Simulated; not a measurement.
# Cu4C2S2, revPBE with spin-orbit coupling: a self-consistent calculation at fixed positions

Program: an electronic-structure code (development build), plane waves with its own PAW datasets. The cell is a known structure type with other elements put in, at an estimated volume. It was generated, and needn't be a real material.

## Input

Lengths are in Å, energies in eV and positions fractional. Keys for the starting density, mixing and convergence are left out.

```yaml
crystal:
  lattice:
    - [1.60287023, 2.77624985, 0.0]
    - [-1.60287023, 2.77624985, 0.0]
    - [0.0, 0.0, 11.43153882]
  atoms:
    - { symbol: Cu, position: [0.33333, 0.33334, 0.099], spin: 1, spin_axis: [0.0, 0.0, 1.0] }
    - { symbol: Cu, position: [0.66666, 0.66667, 0.599], spin: 1, spin_axis: [0.0, 0.0, 1.0] }
    - { symbol: Cu, position: [0.33333, 0.33334, 0.401], spin: 1, spin_axis: [0.0, 0.0, 1.0] }
    - { symbol: Cu, position: [0.66667, 0.66667, 0.901], spin: 1, spin_axis: [0.0, 0.0, 1.0] }
    - { symbol: C, position: [0.0, 0.0, 0.0] }
    - { symbol: C, position: [0.0, 0.0, 0.5] }
    - { symbol: S, position: [0.66667, 0.66666, 0.25] }
    - { symbol: S, position: [0.33334, 0.33333, 0.75] }
kpoints:
  mp_grid: { grid: [6, 6, 2], shift: [0.0, 0.0, 0.0] }
magnetization:
  noncollinear: true
  spin_orbit: true
scf:
  occupations: { method: gaussian, width: 0.1224 }
hamiltonian:
  pseudopotentials: { kind: paw_fr }
  xc: revpbe
basis:
  ecutwfc: 420
```

## Result

- Free energy: -28822.2644 eV per cell, -3602.7830 eV per atom (its zero depends on the PAW datasets)
- Energy extrapolated to zero smearing: -28822.2343 eV per cell
- Valence electrons: 96
- k-points at the start of the run: 14
- Spin: spinor wavefunctions, with every site's spin moment under 0.01 μB

Electrons near each atom are the smooth valence density's integral over a sphere (radii in Å: Cu 1.40, C 1.06, S 1.32). The spheres may overlap, only waves up to 11 Å⁻¹ are summed, and the values aren't ionic charges.

| Atom | Electrons |
|---|---|
| Cu 1 | 18.65 |
| Cu 2 | 18.65 |
| Cu 3 | 18.65 |
| Cu 4 | 18.65 |
| C 5 | 3.53 |
| C 6 | 3.53 |
| S 7 | 5.28 |
| S 8 | 5.28 |

Long-wave Fourier components of the smooth valence density, as its integral over the cell times exp(-iG·r), in electrons:

| h k l | d, Å | Re | Im |
|---|---|---|---|
| 0 0 2 | 5.716 | 19.7 | 0.00 |
| 0 0 4 | 2.858 | -35.8 | 0.00 |
| 0 1 0 | 2.776 | -26.0 | 0.00 |
| 1 0 0 | 2.776 | -26.0 | 0.00 |
| 1 1 0 | 2.776 | -26.0 | 0.00 |
| 0 1 1 | 2.698 | -24.1 | 0.00 |
| 0 1 -1 | 2.698 | 24.1 | 0.00 |
| 1 0 1 | 2.698 | -24.1 | 0.00 |
| 1 0 -1 | 2.698 | 24.1 | 0.00 |
| 1 1 1 | 2.698 | 24.1 | 0.00 |
| 1 1 -1 | 2.698 | -24.1 | 0.00 |
| 0 1 2 | 2.497 | -3.22 | 0.00 |
| 0 1 -2 | 2.497 | -3.22 | 0.00 |
| 1 0 2 | 2.497 | -3.22 | 0.00 |

This state isn't known to be the ground state.
